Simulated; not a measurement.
# Te6La2, a composed functional: a self-consistent calculation at fixed positions

Program: an electronic-structure code (development build), plane waves with its own PAW datasets. The cell is a known structure type with other elements put in, at an estimated volume. It was generated, and needn't be a real material.

## Input

Lengths are in Å, energies in eV and positions fractional. Keys for the starting density, mixing and convergence are left out.

```yaml
crystal:
  lattice:
    - [4.409865, 0.0, 0.0]
    - [2.204932, -13.095378, 0.0]
    - [0.0, 0.0, -4.421663]
  atoms:
    - { symbol: Te, position: [0.99311, 0.86058, 0.25] }
    - { symbol: Te, position: [0.85369, 0.13942, 0.75] }
    - { symbol: La, position: [0.08891, 0.66218, 0.75] }
    - { symbol: La, position: [0.75109, 0.33782, 0.25] }
    - { symbol: Te, position: [0.35218, 0.14004, 0.25] }
    - { symbol: Te, position: [0.49222, 0.85996, 0.75] }
    - { symbol: Te, position: [0.21373, 0.40834, 0.75] }
    - { symbol: Te, position: [0.62207, 0.59166, 0.25] }
kpoints:
  mp_grid: { grid: [3, 1, 3], shift: [0, 0, 0] }
magnetization:
  spin_polarized: false
scf:
  occupations: { method: fermi_dirac, width: 0.12 }
hamiltonian:
  pseudopotentials: { kind: paw }
  xc: { preset: r2scan0, exx: 0.246 }
basis:
  ecutwfc: 500
```

## Result

The hybrid ran on the mesh above. Its free energy and density were then corrected to a 4×2×4 mesh, by adding the change that an r2SCAN run showed between the two meshes.

- Free energy: -54508.3504 eV per cell, -6813.5438 eV per atom (its zero depends on the PAW datasets)
- Valence electrons: 118
- k-points at the start of the run: 4
- Spin: not polarised

Electrons near each atom are the smooth valence density's integral over a sphere (radii in Å: Te 1.40, La 1.40). The spheres may overlap, only waves up to 11 Å⁻¹ are summed, and the values aren't ionic charges.

| Atom | Electrons |
|---|---|
| Te 1 | 14.01 |
| Te 2 | 14.01 |
| La 3 | 8.08 |
| La 4 | 8.08 |
| Te 5 | 14.02 |
| Te 6 | 14.02 |
| Te 7 | 14.27 |
| Te 8 | 14.27 |

Long-wave Fourier components of the smooth valence density, as its integral over the cell times exp(-iG·r), in electrons:

| h k l | d, Å | Re | Im |
|---|---|---|---|
| 0 1 0 | 13.095 | 2.72 | 0.00 |
| 0 2 0 | 6.548 | -6.41 | 0.00 |
| 0 3 0 | 4.365 | -25.4 | 0.00 |
| 1 1 0 | 4.349 | -0.52 | -0.58 |
| 1 0 0 | 4.349 | -0.52 | -0.58 |
| 0 1 1 | 4.189 | 2.59 | 0.00 |
| 0 1 -1 | 4.189 | -2.59 | 0.00 |
| 1 2 0 | 3.936 | 5.44 | 3.20 |
| 1 -1 0 | 3.936 | 5.44 | 3.20 |
| 0 2 1 | 3.664 | -10.8 | 0.00 |
| 0 2 -1 | 3.664 | 10.8 | 0.00 |
| 1 3 0 | 3.373 | -13.3 | -7.51 |
| 1 -2 0 | 3.373 | -13.3 | -7.51 |
| 0 4 0 | 3.274 | -55.8 | 0.00 |

This state isn't known to be the ground state.
